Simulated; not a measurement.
# I, PBE: a self-consistent calculation at fixed positions

Program: an electronic-structure code (development build), plane waves with its own PAW datasets. The system is an isolated atom, molecule or cluster in a periodic box.

## Input

Lengths are in Å, energies in eV and positions fractional. Keys for the starting density, mixing and convergence are left out.

```yaml
crystal:
  lattice:
    - [6.135111, 0.0, 0.0]
    - [0.0, 6.392918, 0.0]
    - [0.0, 0.0, 5.286851]
  atoms:
    - { symbol: I, position: [0.370009, 0.825603, 0.727096] }
kpoints:
  mp_grid: { grid: [1, 1, 1], shift: [0.0, 0.0, 0.0] }
magnetization:
  spin_polarized: false
scf:
  occupations: { method: fermi_dirac }
  lower_state_search: "off"
hamiltonian:
  pseudopotentials: { kind: paw }
  xc: pbe
basis:
  ecutwfc: 420
```

## Result

- Free energy: -7511.3667 eV per cell, -7511.3667 eV per atom (its zero depends on the PAW datasets)
- Energy extrapolated to zero smearing: -7511.2333 eV per cell
- Valence electrons: 17
- k-points at the start of the run: 1
- Spin: not polarised

Electrons near each atom are the smooth valence density's integral over a sphere (radii in Å: I 1.40). The spheres may overlap, only waves up to 11 Å⁻¹ are summed, and the values aren't ionic charges.

| Atom | Electrons |
|---|---|
| I 1 | 14.92 |

Long-wave Fourier components of the smooth valence density, as its integral over the cell times exp(-iG·r), in electrons:

| h k l | d, Å | Re | Im |
|---|---|---|---|
| 0 1 0 | 6.393 | 6.79 | 13.2 |
| 1 0 0 | 6.135 | -10.1 | -10.7 |
| 0 0 1 | 5.287 | -2.02 | 13.9 |
| 1 1 0 | 4.426 | 4.36 | -12.2 |
| 1 -1 0 | 4.426 | -12.5 | 3.58 |
| 0 1 1 | 4.074 | -11.8 | 4.07 |
| 0 1 -1 | 4.074 | 10.2 | -7.25 |
| 1 0 1 | 4.005 | 10.2 | -7.10 |
| 1 0 -1 | 4.005 | -7.72 | 9.69 |
| 1 1 1 | 3.394 | 9.85 | 5.20 |
| 1 1 -1 | 3.394 | -10.9 | -2.19 |
| 1 -1 1 | 3.394 | -1.50 | -11.0 |
| 1 -1 -1 | 3.394 | 4.57 | 10.1 |
| 0 2 0 | 3.196 | -6.14 | 8.59 |

This state isn't known to be the ground state.
